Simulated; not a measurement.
# O8Ni4Na4, r2SCAN: a self-consistent calculation at fixed positions

Program: an electronic-structure code (development build), plane waves with its own PAW datasets. The cell is a slab in vacuum. It was generated, and needn't be a real material.

## Input

Lengths are in Å, energies in eV and positions fractional. Keys for the starting density, mixing and convergence are left out.

```yaml
crystal:
  lattice:
    - [3.106728, 0.0, 0.0]
    - [-1.208699, 5.291379, 0.0]
    - [0.0, 0.0, 18.584055]
  atoms:
    - { symbol: O, position: [0.607243, 0.247321, 0.057165] }
    - { symbol: O, position: [0.163813, 0.341717, 0.202141] }
    - { symbol: O, position: [0.83807, 0.426238, 0.329529] }
    - { symbol: O, position: [0.464278, 0.491546, 0.474791] }
    - { symbol: O, position: [0.927836, 0.861191, 0.119706] }
    - { symbol: O, position: [0.489235, 0.94088, 0.256276] }
    - { symbol: O, position: [0.1503, 0.020066, 0.403832] }
    - { symbol: O, position: [0.733254, 0.129389, 0.533186] }
    - { symbol: Ni, position: [0.915173, 0.004221, 0.020345] }
    - { symbol: Ni, position: [0.532702, 0.090295, 0.163463] }
    - { symbol: Ni, position: [0.158529, 0.190884, 0.30046] }
    - { symbol: Ni, position: [0.766294, 0.266612, 0.432336] }
    - { symbol: Na, position: [0.228836, 0.565104, 0.088559] }
    - { symbol: Na, position: [0.833432, 0.626896, 0.226505] }
    - { symbol: Na, position: [0.466057, 0.738777, 0.362445] }
    - { symbol: Na, position: [0.075967, 0.83722, 0.499378] }
kpoints:
  mp_grid: { grid: [6, 4, 1], shift: [0.5, 0.0, 0.0] }
magnetization:
  spin_polarized: false
scf:
  occupations: { method: fermi_dirac, width: 0.0108 }
  lower_state_search: "off"
hamiltonian:
  pseudopotentials: { kind: paw }
  xc: r2scan
basis:
  ecutwfc: 500
```

## Result

- Free energy: -33875.4829 eV per cell, -2117.2177 eV per atom (its zero depends on the PAW datasets)
- Energy extrapolated to zero smearing: -33875.4770 eV per cell
- Valence electrons: 156
- k-points at the start of the run: 12
- Spin: not polarised

Electrons near each atom are the smooth valence density's integral over a sphere (radii in Å: O 0.95, Ni 1.38, Na 1.40). The spheres may overlap, only waves up to 11 Å⁻¹ are summed, and the values aren't ionic charges.

| Atom | Electrons |
|---|---|
| O 1 | 5.55 |
| O 2 | 5.60 |
| O 3 | 5.64 |
| O 4 | 5.48 |
| O 5 | 5.60 |
| O 6 | 5.62 |
| O 7 | 5.62 |
| O 8 | 5.37 |
| Ni 9 | 17.36 |
| Ni 10 | 17.61 |
| Ni 11 | 17.78 |
| Ni 12 | 17.74 |
| Na 13 | 8.54 |
| Na 14 | 8.75 |
| Na 15 | 8.62 |
| Na 16 | 8.64 |

Long-wave Fourier components of the smooth valence density, as its integral over the cell times exp(-iG·r), in electrons:

| h k l | d, Å | Re | Im |
|---|---|---|---|
| 0 0 1 | 18.584 | -8.80 | -88.2 |
| 0 0 2 | 9.292 | 13.0 | -0.99 |
| 0 0 3 | 6.195 | -5.27 | -23.1 |
| 0 1 0 | 5.291 | 29.2 | -28.1 |
| 0 1 1 | 5.089 | -4.95 | -2.21 |
| 0 1 -1 | 5.089 | 31.1 | 19.0 |
| 0 0 4 | 4.646 | 13.9 | -2.53 |
| 0 1 2 | 4.598 | 18.3 | -8.23 |
| 0 1 -2 | 4.598 | 1.67 | 11.3 |
| 0 1 3 | 4.023 | 0.21 | -2.55 |
| 0 1 -3 | 4.023 | 7.52 | -2.47 |
| 0 0 5 | 3.717 | -0.69 | -12.2 |
| 0 1 4 | 3.491 | 13.0 | -4.38 |
| 0 1 -4 | 3.491 | 3.93 | 1.28 |

This state isn't known to be the ground state.
